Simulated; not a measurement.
# Cl11Ir4Br, r2SCAN: a self-consistent calculation at fixed positions

Program: an electronic-structure code (development build), plane waves with its own PAW datasets. The cell is a crystal's, with a point defect. It was generated, and needn't be a real material.

## Input

Lengths are in Å, energies in eV and positions fractional. Keys for the starting density, mixing and convergence are left out.

```yaml
crystal:
  lattice:
    - [-3.45574, 5.103773, 0.115219]
    - [3.422856, 0.221236, 10.669113]
    - [3.506778, 5.139932, 0.076228]
  atoms:
    - { symbol: Cl, position: [0.258582, 0.074244, 0.464917] }
    - { symbol: Cl, position: [0.782574, 0.082637, 0.950943] }
    - { symbol: Cl, position: [0.990059, 0.430002, 0.782553] }
    - { symbol: Cl, position: [0.469232, 0.429107, 0.278464] }
    - { symbol: Cl, position: [0.718268, 0.921046, 0.558393] }
    - { symbol: Cl, position: [0.193946, 0.90674, 0.011436] }
    - { symbol: Cl, position: [0.022315, 0.574429, 0.184029] }
    - { symbol: Cl, position: [0.561577, 0.592509, 0.699682] }
    - { symbol: Ir, position: [0.025811, 0.07636, 0.223305] }
    - { symbol: Ir, position: [0.176981, 0.42038, 0.08107] }
    - { symbol: Ir, position: [0.966919, 0.913845, 0.775489] }
    - { symbol: Ir, position: [0.797635, 0.591637, 0.922821] }
    - { symbol: Cl, position: [0.360123, 0.264093, 0.861852] }
    - { symbol: Cl, position: [0.929607, 0.259385, 0.322765] }
    - { symbol: Cl, position: [0.670658, 0.747719, 0.080018] }
    - { symbol: Br, position: [0.11939, 0.748119, 0.64432] }
kpoints:
  mp_grid: { grid: [3, 2, 3], shift: [0.5, 0.0, 0.0] }
magnetization:
  spin_polarized: false
scf:
  occupations: { method: methfessel_paxton, width: 0.2945 }
  lower_state_search: "off"
hamiltonian:
  pseudopotentials: { kind: paw }
  xc: r2scan
total_charge: 2
basis:
  ecutwfc: 500
```

## Result

- Free energy: -62524.1844 eV per cell, -3907.7615 eV per atom (its zero depends on the PAW datasets)
- Energy extrapolated to zero smearing: -62524.1698 eV per cell
- Valence electrons: 150
- k-points at the start of the run: 10
- Spin: not polarised

Electrons near each atom are the smooth valence density's integral over a sphere (radii in Å: Cl 1.28, Ir 1.40, Br 1.40). The spheres may overlap, only waves up to 11 Å⁻¹ are summed, and the values aren't ionic charges.

| Atom | Electrons |
|---|---|
| Cl 1 | 6.20 |
| Cl 2 | 6.07 |
| Cl 3 | 6.12 |
| Cl 4 | 6.10 |
| Cl 5 | 6.19 |
| Cl 6 | 6.14 |
| Cl 7 | 6.31 |
| Cl 8 | 6.13 |
| Ir 9 | 15.55 |
| Ir 10 | 16.00 |
| Ir 11 | 15.97 |
| Ir 12 | 15.97 |
| Cl 13 | 6.06 |
| Cl 14 | 6.43 |
| Cl 15 | 6.30 |
| Br 16 | 6.28 |

Long-wave Fourier components of the smooth valence density, as its integral over the cell times exp(-iG·r), in electrons:

| h k l | d, Å | Re | Im |
|---|---|---|---|
| 0 1 0 | 10.682 | -1.08 | 3.26 |
| 0 1 1 | 5.601 | -42.2 | 3.86 |
| 1 0 0 | 5.576 | 43.0 | 1.68 |
| 0 0 1 | 5.567 | 33.4 | 2.83 |
| 1 -1 0 | 5.492 | 35.8 | 0.80 |
| 0 2 0 | 5.341 | 29.9 | 0.79 |
| 1 0 1 | 5.119 | -1.62 | -0.10 |
| 1 1 1 | 4.686 | -27.0 | 0.16 |
| 1 -1 1 | 4.550 | 26.1 | 1.34 |
| 1 1 0 | 4.532 | -3.70 | -0.31 |
| 0 2 1 | 4.517 | -1.17 | -2.95 |
| 0 1 -1 | 4.464 | 4.80 | -0.01 |
| 1 -2 0 | 4.399 | -2.27 | -2.91 |
| 1 2 1 | 3.768 | 0.43 | 2.01 |

This state isn't known to be the ground state.
